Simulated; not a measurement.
# TiInAu2, RPBE: a self-consistent calculation at fixed positions

Program: an electronic-structure code (development build), plane waves with its own PAW datasets. The cell is strained, with displaced atoms. It was generated, and needn't be a real material.

## Input

Lengths are in Å, energies in eV and positions fractional. Keys for the starting density, mixing and convergence are left out.

```yaml
crystal:
  lattice:
    - [0.068945, 3.21853, 3.262548]
    - [3.35333, 0.051334, 3.280158]
    - [3.37542, 3.258231, 0.029244]
  atoms:
    - { symbol: Ti, position: [0.50737, 0.441685, 0.523537] }
    - { symbol: In, position: [0.057043, 0.892058, 0.993744] }
    - { symbol: Au, position: [0.263071, 0.215203, 0.269607] }
    - { symbol: Au, position: [0.75845, 0.774184, 0.756442] }
kpoints:
  mp_grid: { grid: [5, 5, 5], shift: [0.0, 0.0, 0.0] }
magnetization:
  spin_polarized: false
scf:
  occupations: { method: tetrahedron }
  lower_state_search: "off"
hamiltonian:
  pseudopotentials: { kind: paw }
  xc: rpbe
basis:
  ecutwfc: 420
```

## Result

- Free energy: -34437.2726 eV per cell, -8609.3182 eV per atom (its zero depends on the PAW datasets)
- Valence electrons: 63
- k-points at the start of the run: 63
- Spin: not polarised

Electrons near each atom are the smooth valence density's integral over a sphere (radii in Å: Ti 1.40, In 1.40, Au 1.40). The spheres may overlap, only waves up to 11 Å⁻¹ are summed, and the values aren't ionic charges.

| Atom | Electrons |
|---|---|
| Ti 1 | 10.87 |
| In 2 | 11.78 |
| Au 3 | 18.06 |
| Au 4 | 18.10 |

Long-wave Fourier components of the smooth valence density, as its integral over the cell times exp(-iG·r), in electrons:

| h k l | d, Å | Re | Im |
|---|---|---|---|
| 1 1 1 | 3.827 | -3.55 | 2.13 |
| 0 0 1 | 3.783 | -0.58 | 1.70 |
| 0 1 0 | 3.748 | 4.13 | 2.71 |
| 1 0 0 | 3.722 | -0.48 | -2.73 |
| 0 1 1 | 3.329 | -11.3 | 8.39 |
| 1 1 0 | 3.256 | -9.70 | 5.88 |
| 1 0 1 | 3.212 | -9.42 | -0.31 |
| 1 2 1 | 2.344 | 24.8 | 6.54 |
| 1 1 2 | 2.344 | 28.6 | -1.11 |
| 1 0 -1 | 2.312 | 28.4 | -1.39 |
| 2 1 1 | 2.291 | 28.1 | -2.43 |
| 0 1 -1 | 2.283 | 26.1 | 8.03 |
| 1 -1 0 | 2.280 | 24.7 | -8.76 |
| 1 2 2 | 2.021 | 1.55 | 1.71 |

This state isn't known to be the ground state.
